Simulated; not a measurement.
# BaTiO3, PBE: a self-consistent calculation at fixed positions

Program: an electronic-structure code (development build), plane waves with its own PAW datasets. The cell is a slab in vacuum. It was generated, and needn't be a real material.

## Input

Lengths are in Å, energies in eV and positions fractional. Keys for the starting density, mixing and convergence are left out.

```yaml
crystal:
  lattice:
    - [3.994484, 0.0, 0.0]
    - [0.149154, 4.072328, 0.0]
    - [0.0, 0.0, 19.26570667]
  atoms:
    - { symbol: Ba, position: [0.998914, 0.976607, 0.45330713] }
    - { symbol: Ti, position: [0.507125, 0.478398, 0.54585064] }
    - { symbol: O, position: [0.980365, 0.484013, 0.54797356] }
    - { symbol: O, position: [0.518566, 0.484482, 0.44902259] }
    - { symbol: O, position: [0.508422, 0.985703, 0.55097742] }
kpoints:
  mp_grid: { grid: [5, 5, 1], shift: [0.0, 0.5, 0.0] }
magnetization:
  spin_polarized: false
scf:
  occupations: { method: fermi_dirac }
hamiltonian:
  pseudopotentials: { kind: paw }
  xc: pbe
basis:
  ecutwfc: 420
efield:
  axis: 3
  dipole_correction: true
  amplitude: -0.023
```

## Result

- Free energy: -10157.9252 eV per cell, -2031.5850 eV per atom (its zero depends on the PAW datasets)
- Energy extrapolated to zero smearing: -10157.9252 eV per cell
- Valence electrons: 40
- k-points at the start of the run: 13
- Spin: not polarised

Electrons near each atom are the smooth valence density's integral over a sphere (radii in Å: Ba 1.40, Ti 1.40, O 0.95). The spheres may overlap, only waves up to 11 Å⁻¹ are summed, and the values aren't ionic charges.

| Atom | Electrons |
|---|---|
| Ba 1 | 7.41 |
| Ti 2 | 11.62 |
| O 3 | 5.67 |
| O 4 | 5.64 |
| O 5 | 5.64 |

Long-wave Fourier components of the smooth valence density, as its integral over the cell times exp(-iG·r), in electrons:

| h k l | d, Å | Re | Im |
|---|---|---|---|
| 0 0 1 | 19.266 | -37.7 | 2.39 |
| 0 0 2 | 9.633 | 31.2 | -4.62 |
| 0 0 3 | 6.422 | -21.9 | 6.49 |
| 0 0 4 | 4.816 | 11.4 | -7.80 |
| 0 1 0 | 4.072 | -8.48 | -0.96 |
| 1 0 0 | 3.992 | -8.53 | 1.98 |
| 0 1 1 | 3.984 | 8.50 | -1.09 |
| 0 1 -1 | 3.984 | 7.74 | 2.94 |
| 1 0 1 | 3.909 | 7.91 | -4.09 |
| 1 0 -1 | 3.909 | 8.29 | 0.36 |
| 0 0 5 | 3.853 | -1.61 | 8.42 |
| 0 1 2 | 3.751 | -7.77 | 2.92 |
| 0 1 -2 | 3.751 | -6.35 | -4.54 |
| 1 0 2 | 3.688 | -6.52 | 5.63 |

This state isn't known to be the ground state.
